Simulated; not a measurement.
# AuCrS2, a composed functional: a self-consistent calculation at fixed positions

Program: an electronic-structure code (development build), plane waves with its own PAW datasets. The cell is strained, with displaced atoms. It was generated, and needn't be a real material.

## Input

Lengths are in Å, energies in eV and positions fractional. Keys for the starting density, mixing and convergence are left out.

```yaml
crystal:
  lattice:
    - [1.649053, 2.875072, -0.119397]
    - [-1.72702, 2.920086, -0.09849]
    - [-1.743985, 0.729916, 7.041752]
  atoms:
    - { symbol: Au, position: [0.825848, 0.337069, 0.483527], spin: 0.0 }
    - { symbol: Cr, position: [0.316785, 0.352094, 0.002634], spin: 3.0 }
    - { symbol: S, position: [0.91516, 0.129874, 0.804949], spin: 0.0 }
    - { symbol: S, position: [0.738789, 0.528931, 0.17566], spin: 0.0 }
kpoints:
  mp_grid: { grid: [4, 4, 2], shift: [0, 0, 0] }
magnetization:
  spin_polarized: true
scf:
  occupations: { method: fermi_dirac, width: 0.0254 }
hamiltonian:
  pseudopotentials: { kind: paw }
  xc:
    exchange: pbe
    correlation: pbe
    exx: [{ coeff: 0.165, omega: 0.733 }, { coeff: 0.056 }]
basis:
  ecutwfc: 420
```

## Result

The hybrid ran on the mesh above. Its free energy and density were then corrected to a 6×6×3 mesh, by adding the change that a PBE run showed between the two meshes.

- Free energy: -18334.4096 eV per cell, -4583.6024 eV per atom (its zero depends on the PAW datasets)
- Valence electrons: 45
- k-points at the start of the run: 20
- Spin: collinear
- Total spin moment of the cell: about 3.0 μB

Electrons near each atom are the smooth valence density's integral over a sphere (radii in Å: Au 1.40, Cr 1.40, S 1.32). The spheres may overlap, only waves up to 11 Å⁻¹ are summed, and the values aren't ionic charges. The spin moments are the program's own, from other spheres that don't overlap.

| Atom | Electrons | Spin moment, μB |
|---|---|---|
| Au 1 | 18.04 | 0.00 |
| Cr 2 | 13.76 | 2.53 |
| S 3 | 5.61 | -0.02 |
| S 4 | 5.85 | -0.03 |

Long-wave Fourier components of the smooth valence density, as its integral over the cell times exp(-iG·r), in electrons:

| h k l | d, Å | Re | Im |
|---|---|---|---|
| 0 0 1 | 7.052 | -0.29 | -1.73 |
| 0 0 2 | 3.526 | 18.8 | 1.87 |
| 0 1 1 | 2.912 | 0.82 | 6.37 |
| 1 1 0 | 2.893 | 3.50 | -4.81 |
| 0 1 0 | 2.861 | -12.0 | -18.1 |
| 1 0 0 | 2.836 | 3.27 | 5.16 |
| 1 0 -1 | 2.814 | -9.91 | -18.0 |
| 1 1 1 | 2.737 | -11.4 | 17.2 |
| 1 1 -1 | 2.620 | -6.83 | 13.5 |
| 0 1 2 | 2.549 | -7.24 | -12.7 |
| 1 0 1 | 2.479 | -5.73 | -13.7 |
| 0 1 -1 | 2.450 | -0.76 | -1.86 |
| 1 0 -2 | 2.437 | 1.13 | -2.77 |
| 0 0 3 | 2.351 | -3.80 | -3.75 |

This state isn't known to be the ground state.
